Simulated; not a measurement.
# Si4N6Al, a composed functional: a self-consistent calculation at fixed positions

Program: an electronic-structure code (development build), plane waves with its own PAW datasets. The cell is a crystal's, with a point defect. It was generated, and needn't be a real material.

## Input

Lengths are in Å, energies in eV and positions fractional. Keys for the starting density, mixing and convergence are left out.

```yaml
crystal:
  lattice:
    - [4.60719, 2.847094, -0.004106]
    - [4.611861, -2.854608, 0.010214]
    - [-0.00335, 0.012637, -5.0491]
  atoms:
    - { symbol: Si, position: [0.328622, 0.018212, 0.735192] }
    - { symbol: Si, position: [0.663885, 0.965393, 0.22791] }
    - { symbol: Si, position: [0.962473, 0.659704, 0.719145] }
    - { symbol: Si, position: [0.020673, 0.332431, 0.229062] }
    - { symbol: "N", position: [0.21153, 0.785507, 0.770853] }
    - { symbol: "N", position: [0.802123, 0.20881, 0.289797] }
    - { symbol: "N", position: [0.349828, 0.100837, 0.361849] }
    - { symbol: "N", position: [0.657465, 0.908801, 0.866642] }
    - { symbol: "N", position: [0.904505, 0.659116, 0.388413] }
    - { symbol: "N", position: [0.090331, 0.34782, 0.86229] }
    - { symbol: Al, position: [0.357027, 0.574783, 0.273048] }
kpoints:
  mp_grid: { grid: [4, 4, 4], shift: [0.5, 0.5, 0.0] }
magnetization:
  spin_polarized: false
scf:
  occupations: { method: gaussian, width: 0.1745 }
  lower_state_search: "off"
hamiltonian:
  pseudopotentials: { kind: paw }
  xc:
    exchange: { pbe: { weight: 1.0, kappa: 0.603, mu: 0.2781 } }
    correlation: lda
total_charge: -1
basis:
  ecutwfc: 420
```

## Result

- Free energy: -5537.3763 eV per cell, -503.3978 eV per atom (its zero depends on the PAW datasets)
- Energy extrapolated to zero smearing: -5537.3763 eV per cell
- Valence electrons: 50
- k-points at the start of the run: 32
- Spin: not polarised

Electrons near each atom are the smooth valence density's integral over a sphere (radii in Å: Si 1.40, N 1.02, Al 1.40). The spheres may overlap, only waves up to 11 Å⁻¹ are summed, and the values aren't ionic charges.

| Atom | Electrons |
|---|---|
| Si 1 | 5.32 |
| Si 2 | 5.32 |
| Si 3 | 5.77 |
| Si 4 | 5.46 |
| N 5 | 5.19 |
| N 6 | 5.23 |
| N 7 | 5.31 |
| N 8 | 5.30 |
| N 9 | 5.40 |
| N 10 | 5.31 |
| Al 11 | 2.03 |

Long-wave Fourier components of the smooth valence density, as its integral over the cell times exp(-iG·r), in electrons:

| h k l | d, Å | Re | Im |
|---|---|---|---|
| 0 0 1 | 5.049 | -1.17 | -1.05 |
| 0 1 0 | 4.853 | 5.22 | 0.80 |
| 1 0 0 | 4.846 | 6.10 | -0.93 |
| 1 1 0 | 4.609 | -11.2 | 0.39 |
| 0 1 -1 | 3.507 | 8.23 | -0.95 |
| 1 0 1 | 3.502 | 6.27 | 0.88 |
| 0 1 1 | 3.490 | -7.49 | -0.29 |
| 1 0 -1 | 3.490 | -7.37 | -0.88 |
| 1 1 -1 | 3.406 | -0.18 | 0.54 |
| 1 1 1 | 3.402 | -0.05 | -1.18 |
| 1 -1 0 | 2.851 | -7.20 | 0.96 |
| 1 2 0 | 2.707 | -5.40 | 0.30 |
| 2 1 0 | 2.703 | -4.33 | -0.82 |
| 0 0 2 | 2.525 | -8.98 | 14.0 |

This state isn't known to be the ground state.
